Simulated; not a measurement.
# Hg2Sr2Sn2, HSE06: a self-consistent calculation at fixed positions

Program: an electronic-structure code (development build), plane waves with its own PAW datasets. The cell is a known structure type with other elements put in, at an estimated volume. It was generated, and needn't be a real material.

## Input

Lengths are in Å, energies in eV and positions fractional. Keys for the starting density, mixing and convergence are left out.

```yaml
crystal:
  lattice:
    - [4.791933, 0.0, 0.0]
    - [-2.395967, 4.14994, 0.0]
    - [0.0, 0.0, 9.58091]
  atoms:
    - { symbol: Hg, position: [0.3333, 0.6667, 0.25] }
    - { symbol: Hg, position: [0.6666, 0.3333, 0.75] }
    - { symbol: Sr, position: [0.0, 0.0, 0.0] }
    - { symbol: Sr, position: [0.0, 0.0, 0.5] }
    - { symbol: Sn, position: [0.3333, 0.6667, 0.75] }
    - { symbol: Sn, position: [0.6666, 0.3333, 0.25] }
kpoints:
  mp_grid: { grid: [3, 3, 1], shift: [0, 0, 0] }
magnetization:
  spin_polarized: false
scf:
  occupations: { method: fermi_dirac }
hamiltonian:
  pseudopotentials: { kind: paw }
  xc: hse06
basis:
  ecutwfc: 420
```

## Result

The hybrid ran on the mesh above. Its free energy and density were then corrected to a 4×4×2 mesh, by adding the change that a PBE run showed between the two meshes.

- Free energy: -46786.8842 eV per cell, -7797.8140 eV per atom (its zero depends on the PAW datasets)
- Valence electrons: 88
- k-points at the start of the run: 4
- Spin: not polarised

Electrons near each atom are the smooth valence density's integral over a sphere (radii in Å: Hg 1.40, Sr 1.40, Sn 1.40). The spheres may overlap, only waves up to 11 Å⁻¹ are summed, and the values aren't ionic charges.

| Atom | Electrons |
|---|---|
| Hg 1 | 18.69 |
| Hg 2 | 18.69 |
| Sr 3 | 7.94 |
| Sr 4 | 7.94 |
| Sn 5 | 12.33 |
| Sn 6 | 12.33 |

Long-wave Fourier components of the smooth valence density, as the integral over the cell of the density times exp(-iG·r), in electrons:

| h k l | d, Å | Re | Im |
|---|---|---|---|
| 0 0 2 | 4.790 | -41.1 | 0.00 |
| 0 1 0 | 4.150 | -13.4 | 0.00 |
| 1 0 0 | 4.150 | -13.4 | -0.01 |
| 1 -1 0 | 4.150 | -13.4 | -0.01 |
| 0 1 1 | 3.808 | 8.55 | 0.00 |
| 0 1 -1 | 3.808 | -8.55 | 0.00 |
| 1 0 1 | 3.808 | -8.55 | 0.00 |
| 1 0 -1 | 3.808 | 8.55 | 0.00 |
| 1 -1 1 | 3.808 | 8.55 | 0.00 |
| 1 -1 -1 | 3.808 | -8.55 | 0.00 |
| 0 1 2 | 3.137 | 31.0 | 0.00 |
| 0 1 -2 | 3.137 | 31.0 | 0.00 |
| 1 0 2 | 3.137 | 31.0 | 0.01 |
| 1 0 -2 | 3.137 | 31.0 | 0.01 |

This state isn't known to be the ground state.
